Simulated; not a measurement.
# FeF3Sr, a composed functional: a self-consistent calculation at fixed positions

Program: an electronic-structure code (development build), plane waves with its own PAW datasets. The cell is a known structure type with other elements put in, at an estimated volume. It was generated, and needn't be a real material.

## Input

Lengths are in Å, energies in eV and positions fractional. Keys for the starting density, mixing and convergence are left out.

```yaml
crystal:
  lattice:
    - [4.012356, 0.0, 0.0]
    - [0.0, 4.012356, 0.0]
    - [0.0, 0.0, 4.012356]
  atoms:
    - { symbol: Fe, position: [0.5, 0.5, 0.5], spin: 4.0 }
    - { symbol: F, position: [0.5, 0.5, 0.0] }
    - { symbol: F, position: [0.0, 0.5, 0.5] }
    - { symbol: F, position: [0.5, 0.0, 0.5] }
    - { symbol: Sr, position: [0.0, 0.0, 0.0] }
kpoints:
  mp_grid: { grid: [3, 3, 3], shift: [0, 0, 0] }
magnetization:
  spin_polarized: true
scf:
  occupations: { method: fermi_dirac }
hamiltonian:
  pseudopotentials: { kind: paw }
  xc:
    exchange: pbe
    correlation: pbe
    exx: { coeff: 0.285, omega: 0.335 }
basis:
  ecutwfc: 420
```

## Result

The hybrid ran on the mesh above. Its free energy and density were then corrected to a 5×5×5 mesh, by adding the change that a PBE run showed between the two meshes.

- Free energy: -10453.8141 eV per cell, -2090.7628 eV per atom (its zero depends on the PAW datasets)
- Valence electrons: 47
- Spin: collinear
- Total spin moment of the cell: about 3.1 μB

Electrons near each atom are the smooth valence density's integral over a sphere (radii in Å: Fe 1.40, F 0.96, Sr 1.40). The spheres may overlap, only waves up to 11 Å⁻¹ are summed, and the values aren't ionic charges. The spin moments are the program's own, from other spheres that don't overlap.

| Atom | Electrons | Spin moment, μB |
|---|---|---|
| Fe 1 | 16.20 | 2.77 |
| F 2 | 6.80 | 0.04 |
| F 3 | 6.80 | 0.04 |
| F 4 | 6.80 | 0.04 |
| Sr 5 | 7.90 | -0.02 |

Long-wave Fourier components of the smooth valence density, as its integral over the cell times exp(-iG·r), in electrons:

| h k l | d, Å | Re | Im |
|---|---|---|---|
| 0 0 1 | 4.012 | -13.3 | 0.00 |
| 0 1 0 | 4.012 | -13.3 | 0.00 |
| 1 0 0 | 4.012 | -13.3 | 0.00 |
| 0 1 1 | 2.837 | 10.2 | 0.00 |
| 0 1 -1 | 2.837 | 10.1 | 0.00 |
| 1 0 1 | 2.837 | 10.1 | 0.00 |
| 1 0 -1 | 2.837 | 10.2 | 0.00 |
| 1 1 0 | 2.837 | 10.1 | 0.00 |
| 1 -1 0 | 2.837 | 10.3 | 0.00 |
| 1 1 1 | 2.317 | 7.33 | 0.00 |
| 1 1 -1 | 2.317 | 7.33 | 0.00 |
| 1 -1 1 | 2.317 | 7.31 | 0.00 |
| 1 -1 -1 | 2.317 | 7.26 | 0.00 |
| 0 0 2 | 2.006 | 23.0 | 0.00 |

This state isn't known to be the ground state.
